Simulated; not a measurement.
# Ta2Te8, r2SCAN: a self-consistent calculation at fixed positions

Program: an electronic-structure code (development build), plane waves with its own PAW datasets. The cell is a crystal's, with a point defect. It was generated, and needn't be a real material.

## Input

Lengths are in Å, energies in eV and positions fractional. Keys for the starting density, mixing and convergence are left out.

```yaml
crystal:
  lattice:
    - [6.405458, 0.046211, 0.004285]
    - [0.046211, 6.260163, 0.013033]
    - [0.004479, 0.013623, 6.643764]
  atoms:
    - { symbol: Ta, position: [0.995582, 0.000792, 0.221853] }
    - { symbol: Te, position: [0.987599, 0.996293, 0.72905] }
    - { symbol: Te, position: [0.135593, 0.328266, 0.996214] }
    - { symbol: Ta, position: [0.665995, 0.151771, 0.008205] }
    - { symbol: Te, position: [0.857595, 0.667084, 0.004773] }
    - { symbol: Te, position: [0.328182, 0.850617, 0.00032] }
    - { symbol: Te, position: [0.851092, 0.327523, 0.502251] }
    - { symbol: Te, position: [0.334324, 0.133563, 0.492299] }
    - { symbol: Te, position: [0.138298, 0.673038, 0.507613] }
    - { symbol: Te, position: [0.669173, 0.864518, 0.49497] }
kpoints:
  mp_grid: { grid: [3, 3, 3], shift: [0.5, 0.0, 0.5] }
magnetization:
  spin_polarized: false
scf:
  occupations: { method: gaussian, width: 0.0285 }
  lower_state_search: "off"
hamiltonian:
  pseudopotentials: { kind: paw }
  xc: r2scan
basis:
  ecutwfc: 500
```

## Result

- Free energy: -75839.9881 eV per cell, -7583.9988 eV per atom (its zero depends on the PAW datasets)
- Energy extrapolated to zero smearing: -75839.9866 eV per cell
- Valence electrons: 154
- k-points at the start of the run: 14
- Spin: not polarised

Electrons near each atom are the smooth valence density's integral over a sphere (radii in Å: Ta 1.40, Te 1.40). The spheres may overlap, only waves up to 11 Å⁻¹ are summed, and the values aren't ionic charges.

| Atom | Electrons |
|---|---|
| Ta 1 | 11.39 |
| Te 2 | 14.38 |
| Te 3 | 14.25 |
| Ta 4 | 10.94 |
| Te 5 | 14.26 |
| Te 6 | 14.25 |
| Te 7 | 14.18 |
| Te 8 | 14.20 |
| Te 9 | 14.21 |
| Te 10 | 14.23 |

Long-wave Fourier components of the smooth valence density, as the integral over the cell of the density times exp(-iG·r), in electrons:

| h k l | d, Å | Re | Im |
|---|---|---|---|
| 0 0 1 | 6.644 | -2.80 | 1.96 |
| 1 0 0 | 6.405 | 34.0 | -0.46 |
| 0 1 0 | 6.260 | 31.2 | 2.63 |
| 1 0 1 | 4.614 | 2.87 | 0.80 |
| 1 0 -1 | 4.608 | 2.04 | -7.26 |
| 0 1 1 | 4.565 | -4.60 | 3.72 |
| 0 1 -1 | 4.547 | -3.28 | 0.52 |
| 1 1 0 | 4.510 | -7.50 | -1.63 |
| 1 -1 0 | 4.444 | -7.12 | -0.66 |
| 1 1 1 | 3.738 | -1.71 | -0.22 |
| 1 1 -1 | 3.725 | -0.16 | -7.69 |
| 1 -1 -1 | 3.697 | 4.43 | -2.00 |
| 1 -1 1 | 3.691 | 2.70 | 2.61 |
| 0 0 2 | 3.322 | 61.5 | -5.82 |

This state isn't known to be the ground state.
